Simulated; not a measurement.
# Zn2Th4, r2SCAN: a self-consistent calculation at fixed positions

Program: an electronic-structure code (development build), plane waves with its own PAW datasets. The cell is a known structure type with other elements put in, at an estimated volume, with no exact symmetry. It was generated, and needn't be a real material.

## Input

Lengths are in Å, energies in eV and positions fractional. Keys for the starting density, mixing and convergence are left out.

```yaml
crystal:
  lattice:
    - [0.01476776, 0.02742642, 5.62747235]
    - [3.65976534, -3.71858821, 2.80521849]
    - [3.73189774, 3.80548738, -2.7853454]
  atoms:
    - { symbol: Zn, position: [0.259047, 0.993563, 0.994581] }
    - { symbol: Zn, position: [0.760749, 0.957233, 0.001328] }
    - { symbol: Th, position: [0.629785, 0.541105, 0.837949] }
    - { symbol: Th, position: [0.155042, 0.219312, 0.471987] }
    - { symbol: Th, position: [0.387686, 0.486997, 0.229608] }
    - { symbol: Th, position: [0.817912, 0.834133, 0.492113] }
kpoints:
  mp_grid: { grid: [4, 4, 4], shift: [0.5, 0.5, 0.5] }
magnetization:
  spin_polarized: false
scf:
  occupations: { method: fermi_dirac }
  lower_state_search: "off"
hamiltonian:
  pseudopotentials: { kind: paw }
  xc: r2scan
basis:
  ecutwfc: 500
```

## Result

- Free energy: -59629.7153 eV per cell, -9938.2859 eV per atom (its zero depends on the PAW datasets)
- Energy extrapolated to zero smearing: -59629.6145 eV per cell
- Valence electrons: 72
- k-points at the start of the run: 32
- Spin: not polarised

Electrons near each atom are the smooth valence density's integral over a sphere (radii in Å: Zn 1.40, Th 1.40). The spheres may overlap, only waves up to 11 Å⁻¹ are summed, and the values aren't ionic charges.

| Atom | Electrons |
|---|---|
| Zn 1 | 11.48 |
| Zn 2 | 11.49 |
| Th 3 | 8.64 |
| Th 4 | 8.63 |
| Th 5 | 8.66 |
| Th 6 | 8.66 |

Long-wave Fourier components of the smooth valence density, as the integral over the cell of the density times exp(-iG·r), in electrons:

| h k l | d, Å | Re | Im |
|---|---|---|---|
| 0 0 1 | 5.343 | 10.3 | -2.74 |
| 0 1 0 | 5.221 | 10.5 | 3.72 |
| 1 0 0 | 4.533 | -3.25 | 1.16 |
| 1 1 -1 | 4.491 | -0.90 | -2.66 |
| 1 1 0 | 4.488 | -2.91 | -0.66 |
| 1 0 -1 | 4.466 | -0.74 | 1.09 |
| 0 1 -1 | 3.775 | 13.6 | 3.33 |
| 0 1 1 | 3.695 | 8.93 | 5.04 |
| 1 0 1 | 2.921 | -9.32 | 0.88 |
| 1 1 -2 | 2.892 | -13.7 | -0.44 |
| 1 1 1 | 2.890 | 8.81 | -2.31 |
| 1 -1 0 | 2.874 | 14.1 | 1.43 |
| 1 0 -2 | 2.867 | 8.12 | 2.12 |
| 1 2 -1 | 2.858 | 6.45 | -3.19 |

This state isn't known to be the ground state.
